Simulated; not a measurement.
# Sn8Ti4, PBE: a self-consistent calculation at fixed positions

Program: an electronic-structure code (development build), plane waves with its own PAW datasets. The cell is a known structure type with other elements put in, then strained and with its atoms displaced. It was generated, and needn't be a real material.

## Input

Lengths are in Å, energies in eV and positions fractional. Keys for the starting density, mixing and convergence are left out.

```yaml
crystal:
  lattice:
    - [-5.294847, 0.162965, 0.121983]
    - [2.434633, 0.08565, 9.529764]
    - [2.501283, 4.883127, 0.024927]
  atoms:
    - { symbol: Sn, position: [0.540599, 0.074995, 0.244045] }
    - { symbol: Sn, position: [0.699031, 0.3894, 0.251647] }
    - { symbol: Sn, position: [0.432707, 0.903684, 0.728254] }
    - { symbol: Sn, position: [0.312167, 0.600782, 0.767602] }
    - { symbol: Ti, position: [0.998161, 0.992648, 0.234462] }
    - { symbol: Ti, position: [0.196263, 0.491738, 0.25247] }
    - { symbol: Ti, position: [0.000493, 0.994958, 0.732424] }
    - { symbol: Ti, position: [0.786405, 0.490955, 0.77128] }
    - { symbol: Sn, position: [0.328144, 0.242996, 0.600999] }
    - { symbol: Sn, position: [0.972345, 0.258906, 0.858945] }
    - { symbol: Sn, position: [0.685255, 0.727019, 0.430409] }
    - { symbol: Sn, position: [0.998038, 0.767098, 0.068745] }
kpoints:
  mp_grid: { grid: [4, 2, 4], shift: [0.5, 0.5, 0.5] }
magnetization:
  spin_polarized: false
scf:
  occupations: { method: fermi_dirac }
  lower_state_search: "off"
hamiltonian:
  pseudopotentials: { kind: paw }
  xc: pbe
basis:
  ecutwfc: 420
```

## Result

- Free energy: -58192.7234 eV per cell, -4849.3936 eV per atom (its zero depends on the PAW datasets)
- Energy extrapolated to zero smearing: -58192.5505 eV per cell
- Valence electrons: 160
- k-points at the start of the run: 16
- Spin: not polarised

Electrons near each atom are the smooth valence density's integral over a sphere (radii in Å: Sn 1.40, Ti 1.40). The spheres may overlap, only waves up to 11 Å⁻¹ are summed, and the values aren't ionic charges.

| Atom | Electrons |
|---|---|
| Sn 1 | 12.37 |
| Sn 2 | 12.36 |
| Sn 3 | 12.39 |
| Sn 4 | 12.35 |
| Ti 5 | 11.09 |
| Ti 6 | 10.96 |
| Ti 7 | 11.09 |
| Ti 8 | 11.08 |
| Sn 9 | 12.33 |
| Sn 10 | 12.40 |
| Sn 11 | 12.28 |
| Sn 12 | 12.41 |

Long-wave Fourier components of the smooth valence density, as its integral over the cell times exp(-iG·r), in electrons:

| h k l | d, Å | Re | Im |
|---|---|---|---|
| 0 1 0 | 9.579 | 1.21 | 0.34 |
| 0 0 1 | 4.956 | -0.81 | 5.62 |
| 0 2 0 | 4.790 | 11.0 | 4.82 |
| 1 0 0 | 4.700 | 8.73 | 1.32 |
| 1 -1 0 | 4.580 | 4.44 | -3.53 |
| 0 1 1 | 4.462 | -1.59 | 0.51 |
| 1 0 -1 | 4.452 | 7.34 | -0.60 |
| 1 -1 -1 | 4.407 | -2.20 | -1.64 |
| 0 1 -1 | 4.344 | -0.95 | 2.69 |
| 1 1 0 | 3.933 | 1.81 | -2.68 |
| 1 1 -1 | 3.747 | -10.9 | 1.71 |
| 1 -2 0 | 3.730 | 11.3 | -8.73 |
| 1 -2 -1 | 3.668 | 8.13 | -2.12 |
| 0 2 1 | 3.502 | 3.73 | -3.09 |

This state isn't known to be the ground state.
